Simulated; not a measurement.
# Ba2O6NaOs, PBE: a self-consistent calculation at fixed positions

Program: an electronic-structure code (development build), plane waves with its own PAW datasets. The cell is strained, with displaced atoms. It was generated, and needn't be a real material.

## Input

Lengths are in Å, energies in eV and positions fractional. Keys for the starting density, mixing and convergence are left out.

```yaml
crystal:
  lattice:
    - [-0.021377, 4.029949, 4.083739]
    - [4.066108, -0.015407, 4.07777]
    - [4.077626, 4.035497, -0.026924]
  atoms:
    - { symbol: Ba, position: [0.252011, 0.239991, 0.260045] }
    - { symbol: Ba, position: [0.746044, 0.757562, 0.749888] }
    - { symbol: O, position: [0.780245, 0.220285, 0.221925] }
    - { symbol: O, position: [0.219185, 0.777748, 0.223573] }
    - { symbol: O, position: [0.221767, 0.774813, 0.778956] }
    - { symbol: O, position: [0.778647, 0.228652, 0.772729] }
    - { symbol: O, position: [0.231882, 0.229371, 0.763813] }
    - { symbol: O, position: [0.784862, 0.769502, 0.230367] }
    - { symbol: Na, position: [0.50607, 0.504902, 0.490774] }
    - { symbol: Os, position: [0.008049, 0.000636, 0.990284] }
kpoints:
  mp_grid: { grid: [4, 4, 4], shift: [0.5, 0.5, 0.0] }
magnetization:
  spin_polarized: false
scf:
  occupations: { method: fermi_dirac }
  lower_state_search: "off"
hamiltonian:
  pseudopotentials: { kind: paw }
  xc: pbe
basis:
  ecutwfc: 420
```

## Result

- Free energy: -28179.2078 eV per cell, -2817.9208 eV per atom (its zero depends on the PAW datasets)
- Energy extrapolated to zero smearing: -28179.1355 eV per cell
- Valence electrons: 81
- k-points at the start of the run: 32
- Spin: not polarised

Electrons near each atom are the smooth valence density's integral over a sphere (radii in Å: Ba 1.40, O 0.95, Na 1.40, Os 1.40). The spheres may overlap, only waves up to 11 Å⁻¹ are summed, and the values aren't ionic charges.

| Atom | Electrons |
|---|---|
| Ba 1 | 7.39 |
| Ba 2 | 7.38 |
| O 3 | 5.76 |
| O 4 | 5.80 |
| O 5 | 5.81 |
| O 6 | 5.79 |
| O 7 | 5.75 |
| O 8 | 5.75 |
| Na 9 | 8.71 |
| Os 10 | 16.98 |

Long-wave Fourier components of the smooth valence density, as the integral over the cell of the density times exp(-iG·r), in electrons:

| h k l | d, Å | Re | Im |
|---|---|---|---|
| 0 0 1 | 4.719 | 8.66 | 0.29 |
| 1 0 0 | 4.710 | 9.87 | -0.37 |
| 0 1 0 | 4.702 | 9.87 | 0.18 |
| 1 1 1 | 4.678 | 10.1 | 0.09 |
| 1 1 0 | 4.094 | 18.7 | -0.83 |
| 0 1 1 | 4.082 | 19.0 | 1.11 |
| 1 0 1 | 4.040 | 19.0 | -0.10 |
| 1 0 -1 | 2.902 | 13.5 | -0.74 |
| 0 1 -1 | 2.883 | 13.1 | -0.33 |
| 1 2 1 | 2.879 | 13.4 | -0.46 |
| 1 -1 0 | 2.875 | 13.5 | -0.99 |
| 2 1 1 | 2.868 | 13.6 | -0.12 |
| 1 1 2 | 2.868 | 13.4 | 0.35 |
| 1 1 -1 | 2.474 | 0.66 | 0.15 |

This state isn't known to be the ground state.
